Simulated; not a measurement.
# P, a composed functional: a self-consistent calculation at fixed positions

Program: an electronic-structure code (development build), plane waves with its own PAW datasets. The system is an isolated atom, molecule or cluster in a periodic box.

## Input

Lengths are in Å, energies in eV and positions fractional. Keys for the starting density, mixing and convergence are left out.

```yaml
crystal:
  lattice:
    - [9.437424, 0.0, 0.0]
    - [0.0, 10.707038, 0.0]
    - [0.0, 0.0, 9.238691]
  atoms:
    - { symbol: P, position: [0.467372, 0.35518, 0.426806] }
kpoints:
  mp_grid: { grid: [1, 1, 1], shift: [0.0, 0.0, 0.0] }
magnetization:
  spin_polarized: false
scf:
  occupations: { method: gaussian, width: 0.0625 }
  lower_state_search: "off"
hamiltonian:
  pseudopotentials: { kind: paw }
  xc: { exchange: { pbe: 0.82, slater: 0.18 }, correlation: pbesol }
basis:
  ecutwfc: 420
```

## Result

- Free energy: -744.5699 eV per cell, -744.5699 eV per atom (its zero depends on the PAW datasets)
- Energy extrapolated to zero smearing: -744.5170 eV per cell
- Valence electrons: 5
- k-points at the start of the run: 1
- Spin: not polarised

Electrons near each atom are the smooth valence density's integral over a sphere (radii in Å: P 1.39). The spheres may overlap, only waves up to 11 Å⁻¹ are summed, and the values aren't ionic charges.

| Atom | Electrons |
|---|---|
| P 1 | 3.68 |

Long-wave Fourier components of the smooth valence density, as its integral over the cell times exp(-iG·r), in electrons:

| h k l | d, Å | Re | Im |
|---|---|---|---|
| 0 1 0 | 10.707 | -2.80 | -3.60 |
| 1 0 0 | 9.437 | -4.35 | -0.91 |
| 0 0 1 | 9.239 | -3.96 | -1.96 |
| 1 1 0 | 7.080 | 1.79 | 3.65 |
| 1 -1 0 | 7.080 | 3.09 | -2.63 |
| 0 1 1 | 6.995 | 0.81 | 3.96 |
| 0 1 -1 | 6.995 | 3.64 | 1.76 |
| 1 0 1 | 6.602 | 3.10 | 2.43 |
| 1 0 -1 | 6.602 | 3.81 | -0.99 |
| 1 1 1 | 5.620 | 0.01 | -3.61 |
| 1 1 -1 | 5.620 | -2.86 | -2.20 |
| 1 -1 1 | 5.620 | -3.50 | 0.88 |
| 1 -1 -1 | 5.620 | -1.42 | 3.31 |
| 0 2 0 | 5.354 | -0.86 | 3.38 |

This state isn't known to be the ground state.
